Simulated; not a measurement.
# Cl4Bi2Ag2S2, r2SCAN with spin-orbit coupling: a self-consistent calculation at fixed positions

Program: an electronic-structure code (development build), plane waves with its own PAW datasets. The cell is strained, with displaced atoms. It was generated, and needn't be a real material.

## Input

Lengths are in Å, energies in eV and positions fractional. Keys for the starting density, mixing and convergence are left out.

```yaml
crystal:
  lattice:
    - [4.158644, 0.094061, -0.071958]
    - [1.916924, -6.885272, -0.215196]
    - [0.159899, -0.23066, -8.704122]
  atoms:
    - { symbol: Cl, position: [0.410803, 0.286119, 0.475592] }
    - { symbol: Cl, position: [0.640418, 0.69488, 0.959474] }
    - { symbol: Cl, position: [0.685199, 0.667882, 0.577728] }
    - { symbol: Cl, position: [0.319033, 0.284523, 0.060121] }
    - { symbol: Bi, position: [0.309532, 0.428162, 0.743807] }
    - { symbol: Bi, position: [0.704661, 0.586278, 0.245865] }
    - { symbol: Ag, position: [0.020365, 0.004274, 0.503051] }
    - { symbol: Ag, position: [0.000436, 0.014817, 0.989542] }
    - { symbol: S, position: [0.971109, 0.170627, 0.743398] }
    - { symbol: S, position: [0.067938, 0.85114, 0.250858] }
kpoints:
  mp_grid: { grid: [5, 3, 2], shift: [0.5, 0.5, 0.0] }
magnetization:
  noncollinear: true
  spin_orbit: true
scf:
  occupations: { method: gaussian, width: 0.263 }
hamiltonian:
  pseudopotentials: { kind: paw_fr }
  xc: r2scan
basis:
  ecutwfc: 500
```

## Result

- Free energy: -46097.1067 eV per cell, -4609.7107 eV per atom (its zero depends on the PAW datasets)
- Energy extrapolated to zero smearing: -46097.1031 eV per cell
- Valence electrons: 108
- k-points at the start of the run: 16
- Spin: spinor wavefunctions, with every site's spin moment under 0.01 μB

Electrons near each atom are the smooth valence density's integral over a sphere (radii in Å: Cl 1.28, Bi 1.40, Ag 1.40, S 1.32). The spheres may overlap, only waves up to 11 Å⁻¹ are summed, and the values aren't ionic charges.

| Atom | Electrons |
|---|---|
| Cl 1 | 6.24 |
| Cl 2 | 6.21 |
| Cl 3 | 6.20 |
| Cl 4 | 6.19 |
| Bi 5 | 12.62 |
| Bi 6 | 12.58 |
| Ag 7 | 17.97 |
| Ag 8 | 18.05 |
| S 9 | 5.42 |
| S 10 | 5.28 |

Long-wave Fourier components of the smooth valence density, as its integral over the cell times exp(-iG·r), in electrons:

| h k l | d, Å | Re | Im |
|---|---|---|---|
| 0 0 1 | 8.691 | -0.27 | 2.83 |
| 0 1 0 | 6.919 | 9.87 | -2.36 |
| 0 1 1 | 5.560 | 13.4 | -0.30 |
| 0 1 -1 | 5.277 | -11.7 | 1.26 |
| 0 0 2 | 4.345 | 17.5 | -3.93 |
| 1 0 0 | 4.031 | 19.5 | -1.35 |
| 1 1 0 | 3.927 | 21.1 | -4.99 |
| 0 1 2 | 3.772 | 36.7 | 0.06 |
| 1 0 1 | 3.686 | 11.9 | 1.01 |
| 1 1 1 | 3.648 | -11.2 | -0.08 |
| 1 0 -1 | 3.628 | -10.1 | 0.16 |
| 0 1 -2 | 3.594 | 37.2 | -7.27 |
| 1 1 -1 | 3.512 | 7.66 | -3.43 |
| 0 2 0 | 3.460 | 21.5 | -6.46 |

This state isn't known to be the ground state.
